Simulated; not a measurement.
# Ir4Si4, PBE: a self-consistent calculation at fixed positions

Program: an electronic-structure code (development build), plane waves with its own PAW datasets. The cell is a slab in vacuum. It was generated, and needn't be a real material.

## Input

Lengths are in Å, energies in eV and positions fractional. Keys for the starting density, mixing and convergence are left out.

```yaml
crystal:
  lattice:
    - [7.05049, 0.0, 0.0]
    - [-0.011521, -5.628809, 0.0]
    - [0.0, 0.0, 12.162762]
  atoms:
    - { symbol: Ir, position: [0.206953, 0.508875, 0.020257] }
    - { symbol: Ir, position: [0.304901, 0.050509, 0.0925] }
    - { symbol: Ir, position: [0.729173, 0.533545, 0.043404] }
    - { symbol: Ir, position: [0.695529, 0.004759, 0.013142] }
    - { symbol: Si, position: [0.248489, 0.318191, 0.192573] }
    - { symbol: Si, position: [0.987257, 0.846244, 0.120719] }
    - { symbol: Si, position: [0.459677, 0.674512, 0.11836] }
    - { symbol: Si, position: [0.794017, 0.163589, 0.212018] }
kpoints:
  mp_grid: { grid: [3, 3, 1], shift: [0.5, 0.0, 0.0] }
magnetization:
  spin_polarized: false
scf:
  occupations: { method: fermi_dirac }
  lower_state_search: "off"
hamiltonian:
  pseudopotentials: { kind: paw }
  xc: pbe
basis:
  ecutwfc: 420
```

## Result

- Free energy: -50274.7360 eV per cell, -6284.3420 eV per atom (its zero depends on the PAW datasets)
- Energy extrapolated to zero smearing: -50274.5824 eV per cell
- Valence electrons: 84
- k-points at the start of the run: 5
- Spin: not polarised

Electrons near each atom are the smooth valence density's integral over a sphere (radii in Å: Ir 1.40, Si 1.40). The spheres may overlap, only waves up to 11 Å⁻¹ are summed, and the values aren't ionic charges.

| Atom | Electrons |
|---|---|
| Ir 1 | 15.85 |
| Ir 2 | 16.22 |
| Ir 3 | 15.77 |
| Ir 4 | 15.67 |
| Si 5 | 4.15 |
| Si 6 | 3.16 |
| Si 7 | 3.74 |
| Si 8 | 2.79 |

Long-wave Fourier components of the smooth valence density, as the integral over the cell of the density times exp(-iG·r), in electrons:

| h k l | d, Å | Re | Im |
|---|---|---|---|
| 0 0 1 | 12.163 | 69.7 | -28.9 |
| 1 0 0 | 7.051 | -7.28 | -0.29 |
| 1 0 1 | 6.100 | -11.6 | 3.79 |
| 1 0 -1 | 6.100 | -2.13 | -0.82 |
| 0 0 2 | 6.081 | 43.0 | -36.6 |
| 0 1 0 | 5.629 | 0.19 | -1.25 |
| 0 1 1 | 5.108 | -4.62 | -2.15 |
| 0 1 -1 | 5.108 | 0.92 | 4.79 |
| 1 0 2 | 4.605 | -11.6 | 10.6 |
| 1 0 -2 | 4.605 | 1.85 | 1.49 |
| 1 -1 0 | 4.403 | -2.34 | 1.94 |
| 1 1 0 | 4.394 | -13.2 | 3.42 |
| 1 -1 1 | 4.140 | -8.32 | 0.93 |
| 1 -1 -1 | 4.140 | 2.24 | 4.13 |

This state isn't known to be the ground state.
